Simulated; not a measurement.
# Fe4B2, a composed functional: a self-consistent calculation at fixed positions

Program: an electronic-structure code (development build), plane waves with its own PAW datasets. The cell matches entry 1010474 of the Crystallography Open Database, at 0.964 times its volume per atom.

## Input

Lengths are in Å, energies in eV and positions fractional. Keys for the starting density, mixing and convergence are left out.

```yaml
crystal:
  lattice:
    - [-2.51891101, 2.51891101, 2.09456417]
    - [2.51891101, -2.51891101, 2.09456417]
    - [2.51891101, 2.51891101, -2.09456417]
  atoms:
    - { symbol: Fe, position: [0.417, 0.417, 0.334] }
    - { symbol: Fe, position: [0.583, 0.917, 0.0] }
    - { symbol: Fe, position: [0.083, 0.083, 0.666] }
    - { symbol: Fe, position: [0.917, 0.583, 0.0] }
    - { symbol: B, position: [0.0, 0.5, 0.5] }
    - { symbol: B, position: [0.5, 0.0, 0.5] }
kpoints:
  mp_grid: { grid: [6, 6, 5], shift: [0.5, 0.5, 0.0] }
magnetization:
  spin_polarized: false
scf:
  occupations: { method: fermi_dirac }
  lower_state_search: "off"
hamiltonian:
  pseudopotentials: { kind: paw }
  xc:
    exchange: { pbe: { weight: 1.0, kappa: 1.053, mu: 0.1911 } }
    correlation: lyp
basis:
  ecutwfc: 420
```

## Result

- Free energy: -18199.9402 eV per cell, -3033.3234 eV per atom (its zero depends on the PAW datasets)
- Energy extrapolated to zero smearing: -18199.7562 eV per cell
- Valence electrons: 70
- k-points at the start of the run: 54
- Spin: not polarised

Electrons near each atom are the smooth valence density's integral over a sphere (radii in Å: Fe 1.40, B 1.15). The spheres may overlap, only waves up to 11 Å⁻¹ are summed, and the values aren't ionic charges.

| Atom | Electrons |
|---|---|
| Fe 1 | 16.46 |
| Fe 2 | 16.46 |
| Fe 3 | 16.46 |
| Fe 4 | 16.46 |
| B 5 | 3.26 |
| B 6 | 3.26 |

Long-wave Fourier components of the smooth valence density, as its integral over the cell times exp(-iG·r), in electrons:

| h k l | d, Å | Re | Im |
|---|---|---|---|
| 0 0 1 | 3.562 | 8.95 | 0.00 |
| 1 -1 0 | 3.562 | 8.95 | 0.00 |
| 1 -1 1 | 2.519 | -18.6 | 0.00 |
| 1 -1 -1 | 2.519 | -18.6 | 0.00 |
| 1 1 -1 | 2.095 | -33.7 | 0.00 |
| 0 1 1 | 1.984 | 0.00 | 24.9 |
| 0 1 -2 | 1.984 | 0.00 | 24.9 |
| 1 0 1 | 1.984 | 0.00 | 24.9 |
| 1 0 -2 | 1.984 | 0.00 | 24.9 |
| 1 -2 0 | 1.984 | 0.00 | 24.9 |
| 1 -2 1 | 1.984 | 0.00 | 24.9 |
| 2 -1 0 | 1.984 | 0.00 | -24.9 |
| 2 -1 -1 | 1.984 | 0.00 | -24.9 |
| 0 2 -1 | 1.806 | -8.11 | 0.00 |

This state isn't known to be the ground state.
